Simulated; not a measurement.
# K2OsCl6F, PBE: a self-consistent calculation at fixed positions

Program: an electronic-structure code (development build), plane waves with its own PAW datasets. The cell is a crystal's, with a point defect. It was generated, and needn't be a real material.

## Input

Lengths are in Å, energies in eV and positions fractional. Keys for the starting density, mixing and convergence are left out.

```yaml
crystal:
  lattice:
    - [-0.037031, 4.802473, 4.774702]
    - [4.790495, -0.035655, 4.773325]
    - [4.784282, 4.794884, -0.029442]
  atoms:
    - { symbol: K, position: [0.24139, 0.240632, 0.242033] }
    - { symbol: K, position: [0.737717, 0.759776, 0.754447] }
    - { symbol: Os, position: [0.99602, 0.015355, 0.991499] }
    - { symbol: Cl, position: [0.763175, 0.242162, 0.230592] }
    - { symbol: Cl, position: [0.243882, 0.735585, 0.240517] }
    - { symbol: Cl, position: [0.243973, 0.760689, 0.75143] }
    - { symbol: Cl, position: [0.760358, 0.231323, 0.763019] }
    - { symbol: Cl, position: [0.256651, 0.249764, 0.756651] }
    - { symbol: Cl, position: [0.74828, 0.752828, 0.255401] }
    - { symbol: F, position: [0.571218, 0.381729, 0.516908] }
kpoints:
  mp_grid: { grid: [3, 3, 3], shift: [0.0, 0.0, 0.0] }
magnetization:
  spin_polarized: false
scf:
  occupations: { method: fermi_dirac }
  lower_state_search: "off"
hamiltonian:
  pseudopotentials: { kind: paw }
  xc: pbe
basis:
  ecutwfc: 420
```

## Result

- Free energy: -21751.6715 eV per cell, -2175.1671 eV per atom (its zero depends on the PAW datasets)
- Energy extrapolated to zero smearing: -21751.5063 eV per cell
- Valence electrons: 83
- k-points at the start of the run: 14
- Spin: not polarised

Electrons near each atom are the smooth valence density's integral over a sphere (radii in Å: K 1.40, Os 1.40, Cl 1.28, F 0.96). The spheres may overlap, only waves up to 11 Å⁻¹ are summed, and the values aren't ionic charges.

| Atom | Electrons |
|---|---|
| K 1 | 7.80 |
| K 2 | 7.80 |
| Os 3 | 14.90 |
| Cl 4 | 6.33 |
| Cl 5 | 6.23 |
| Cl 6 | 6.24 |
| Cl 7 | 6.32 |
| Cl 8 | 6.23 |
| Cl 9 | 6.20 |
| F 10 | 6.65 |

Long-wave Fourier components of the smooth valence density, as its integral over the cell times exp(-iG·r), in electrons:

| h k l | d, Å | Re | Im |
|---|---|---|---|
| 1 0 0 | 5.564 | 8.08 | 3.07 |
| 0 1 0 | 5.562 | 10.1 | -5.56 |
| 0 0 1 | 5.553 | 8.82 | 1.39 |
| 1 1 1 | 5.508 | 7.17 | -1.40 |
| 1 0 1 | 4.816 | 15.1 | -3.36 |
| 0 1 1 | 4.806 | 14.8 | 3.10 |
| 1 1 0 | 4.789 | 15.5 | 0.95 |
| 1 -1 0 | 3.417 | 15.1 | -2.32 |
| 0 1 -1 | 3.406 | 16.7 | 0.89 |
| 1 0 -1 | 3.403 | 18.4 | -1.16 |
| 1 1 2 | 3.387 | 18.7 | -0.24 |
| 2 1 1 | 3.386 | 18.5 | 0.29 |
| 1 2 1 | 3.381 | 16.0 | 6.15 |
| 1 -1 1 | 2.912 | 6.46 | 6.82 |

This state isn't known to be the ground state.
